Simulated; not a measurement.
# WI2H, PBE: a self-consistent calculation at fixed positions

Program: an electronic-structure code (development build), plane waves with its own PAW datasets. The system is an isolated atom, molecule or cluster in a periodic box.

## Input

Lengths are in Å, energies in eV and positions fractional. Keys for the starting density, mixing and convergence are left out.

```yaml
crystal:
  lattice:
    - [16.602519, 0.0, 0.0]
    - [0.0, 16.602519, 0.0]
    - [0.0, 0.0, 16.602519]
  atoms:
    - { symbol: W, position: [0.5, 0.5, 0.5] }
    - { symbol: I, position: [0.667025219, 0.5, 0.5] }
    - { symbol: I, position: [0.416487391, 0.644648082, 0.5] }
    - { symbol: H, position: [0.444349033, 0.403609698, 0.5] }
kpoints:
  mp_grid: { grid: [1, 1, 1], shift: [0.0, 0.0, 0.0] }
magnetization:
  spin_polarized: false
scf:
  occupations: { method: fermi_dirac }
  lower_state_search: "off"
hamiltonian:
  pseudopotentials: { kind: paw }
  xc: pbe
basis:
  ecutwfc: 420
```

## Result

- Free energy: -25421.2920 eV per cell, -6355.3230 eV per atom (its zero depends on the PAW datasets)
- Energy extrapolated to zero smearing: -25421.0845 eV per cell
- Valence electrons: 49
- k-points at the start of the run: 1
- Spin: not polarised

Electrons near each atom are the smooth valence density's integral over a sphere (radii in Å: W 1.40, I 1.40, H 0.66). The spheres may overlap, only waves up to 11 Å⁻¹ are summed, and the values aren't ionic charges.

| Atom | Electrons |
|---|---|
| W 1 | 11.95 |
| I 2 | 15.04 |
| I 3 | 15.04 |
| H 4 | 0.63 |

Long-wave Fourier components of the smooth valence density, as its integral over the cell times exp(-iG·r), in electrons:

| h k l | d, Å | Re | Im |
|---|---|---|---|
| 0 0 1 | 16.602 | -47.9 | 0.00 |
| 0 1 0 | 16.602 | -41.3 | 12.6 |
| 1 0 0 | 16.602 | -37.3 | 5.76 |
| 0 1 1 | 11.740 | 40.4 | -12.3 |
| 0 1 -1 | 11.740 | 40.4 | -12.3 |
| 1 0 1 | 11.740 | 36.4 | -5.64 |
| 1 0 -1 | 11.740 | 36.4 | -5.64 |
| 1 1 0 | 11.740 | 37.1 | -19.5 |
| 1 -1 0 | 11.740 | 24.6 | 1.78 |
| 1 1 1 | 9.585 | -36.3 | 19.0 |
| 1 1 -1 | 9.585 | -36.3 | 19.0 |
| 1 -1 1 | 9.585 | -24.0 | -1.74 |
| 1 -1 -1 | 9.585 | -24.0 | -1.74 |
| 0 0 2 | 8.301 | 44.8 | 0.00 |

This state isn't known to be the ground state.
